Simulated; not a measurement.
# Au2SmIn, r2SCAN: a self-consistent calculation at fixed positions

Program: an electronic-structure code (development build), plane waves with its own PAW datasets. The cell is a known structure type with other elements put in, then strained and with its atoms displaced. It was generated, and needn't be a real material.

## Input

Lengths are in Å, energies in eV and positions fractional. Keys for the starting density, mixing and convergence are left out.

```yaml
crystal:
  lattice:
    - [0.143565, 3.401142, 3.337868]
    - [3.493212, 0.031461, 3.449972]
    - [3.50806, 3.528095, 0.016613]
  atoms:
    - { symbol: Au, position: [0.2521, 0.244387, 0.256451] }
    - { symbol: Au, position: [0.756416, 0.752391, 0.741173] }
    - { symbol: Sm, position: [0.524004, 0.479636, 0.498933], spin: 5.0 }
    - { symbol: In, position: [0.009645, 0.984376, 0.001797] }
kpoints:
  mp_grid: { grid: [5, 5, 5], shift: [0.0, 0.0, 0.5] }
magnetization:
  spin_polarized: true
scf:
  occupations: { method: fermi_dirac }
hamiltonian:
  pseudopotentials: { kind: paw }
  xc: r2scan
basis:
  ecutwfc: 500
```

## Result

- Free energy: -40199.3990 eV per cell, -10049.8497 eV per atom (its zero depends on the PAW datasets)
- Energy extrapolated to zero smearing: -40199.3417 eV per cell
- Valence electrons: 67
- k-points at the start of the run: 63
- Spin: collinear
- Total spin moment of the cell: about 5.7 μB

Electrons near each atom are the smooth valence density's integral over a sphere (radii in Å: Au 1.40, Sm 1.40, In 1.40). The spheres may overlap, only waves up to 11 Å⁻¹ are summed, and the values aren't ionic charges. The spin moments are the program's own, from other spheres that don't overlap.

| Atom | Electrons | Spin moment, μB |
|---|---|---|
| Au 1 | 18.01 | 0.00 |
| Au 2 | 18.00 | 0.00 |
| Sm 3 | 13.87 | 5.40 |
| In 4 | 11.53 | 0.00 |

Long-wave Fourier components of the smooth valence density, as its integral over the cell times exp(-iG·r), in electrons:

| h k l | d, Å | Re | Im |
|---|---|---|---|
| 1 1 1 | 4.022 | -1.40 | 0.42 |
| 0 0 1 | 3.995 | -3.01 | -0.19 |
| 0 1 0 | 3.975 | -0.87 | -0.48 |
| 1 0 0 | 3.803 | -1.06 | 1.04 |
| 1 0 1 | 3.445 | -8.06 | -1.53 |
| 0 1 1 | 3.424 | -8.04 | 1.60 |
| 1 1 0 | 3.383 | -7.87 | 0.52 |
| 1 1 2 | 2.488 | 32.6 | 0.00 |
| 1 2 1 | 2.454 | 32.0 | 1.55 |
| 0 1 -1 | 2.450 | 31.9 | 1.55 |
| 2 1 1 | 2.379 | 30.8 | -1.96 |
| 1 -1 0 | 2.374 | 30.4 | -3.42 |
| 1 0 -1 | 2.361 | 30.4 | -1.93 |
| 1 0 2 | 2.110 | 0.81 | 0.33 |

This state isn't known to be the ground state. An open f shell has many self-consistent states, and a run often ends in a higher one.
